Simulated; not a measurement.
# KF6RhRb2, r2SCAN +U: a self-consistent calculation at fixed positions

Program: an electronic-structure code (development build), plane waves with its own PAW datasets. The cell is strained, with displaced atoms. It was generated, and needn't be a real material.

## Input

Lengths are in Å, energies in eV and positions fractional. Keys for the starting density, mixing and convergence are left out.

```yaml
crystal:
  lattice:
    - [0.05969, 4.211929, 4.527763]
    - [4.620625, -0.011588, 4.599042]
    - [4.658847, 4.32143, -0.04981]
  atoms:
    - { symbol: K, position: [0.484557, 0.526255, 0.491818] }
    - { symbol: F, position: [0.79926, 0.216452, 0.227379] }
    - { symbol: F, position: [0.219824, 0.790712, 0.20729] }
    - { symbol: F, position: [0.220156, 0.769454, 0.80258] }
    - { symbol: F, position: [0.776697, 0.213054, 0.778337] }
    - { symbol: F, position: [0.217682, 0.209282, 0.767416] }
    - { symbol: F, position: [0.772487, 0.773479, 0.212373] }
    - { symbol: Rh, position: [0.99218, 0.020883, 0.971873] }
    - { symbol: Rb, position: [0.247822, 0.249232, 0.237282] }
    - { symbol: Rb, position: [0.776712, 0.732378, 0.739493] }
kpoints:
  mp_grid: { grid: [4, 4, 4], shift: [0.0, 0.0, 0.5] }
magnetization:
  spin_polarized: true
scf:
  occupations: { method: fermi_dirac }
hamiltonian:
  pseudopotentials: { kind: paw }
  xc: r2scan
  hubbard:
    projectors: all-electron-ortho-atomic
    sites: [{ species: Rh, l: d, u_eff: 1.54 }]
    double_counting: amf
basis:
  ecutwfc: 500
```

## Result

- Free energy: -19380.7354 eV per cell, -1938.0735 eV per atom (its zero depends on the PAW datasets)
- Energy extrapolated to zero smearing: -19380.7354 eV per cell
- Valence electrons: 86
- k-points at the start of the run: 32
- Spin: collinear, with every site's spin moment under 0.01 μB

Electrons near each atom are the smooth valence density's integral over a sphere (radii in Å: K 1.40, F 0.96, Rh 1.40, Rb 1.40). The spheres may overlap, only waves up to 11 Å⁻¹ are summed, and the values aren't ionic charges.

| Atom | Electrons |
|---|---|
| K 1 | 7.92 |
| F 2 | 6.70 |
| F 3 | 6.76 |
| F 4 | 6.74 |
| F 5 | 6.88 |
| F 6 | 6.76 |
| F 7 | 6.70 |
| Rh 8 | 17.01 |
| Rb 9 | 7.44 |
| Rb 10 | 7.44 |

Eigenvalues of the Hubbard occupation matrices (spin up; spin down):

- Rh 8 4d: 0.29 0.32 0.99 0.99 0.99; 0.29 0.32 0.99 0.99 0.99

Long-wave Fourier components of the smooth valence density, as its integral over the cell times exp(-iG·r), in electrons:

| h k l | d, Å | Re | Im |
|---|---|---|---|
| 0 0 1 | 5.255 | 15.1 | 1.95 |
| 0 1 0 | 5.192 | 14.2 | -0.44 |
| 1 1 1 | 5.173 | 13.0 | 1.62 |
| 1 0 0 | 5.080 | 15.9 | -0.17 |
| 0 1 1 | 4.609 | 21.8 | 0.78 |
| 1 1 0 | 4.587 | 21.5 | -2.56 |
| 1 0 1 | 4.271 | 20.9 | 2.47 |
| 1 2 1 | 3.260 | 15.8 | -1.41 |
| 1 0 -1 | 3.243 | 15.9 | -2.90 |
| 0 1 -1 | 3.169 | 15.0 | -2.32 |
| 1 1 2 | 3.168 | 14.9 | 7.82 |
| 1 -1 0 | 3.099 | 14.8 | 2.71 |
| 2 1 1 | 3.084 | 14.5 | -2.63 |
| 0 1 2 | 2.779 | 2.55 | 3.88 |

This state isn't known to be the ground state.
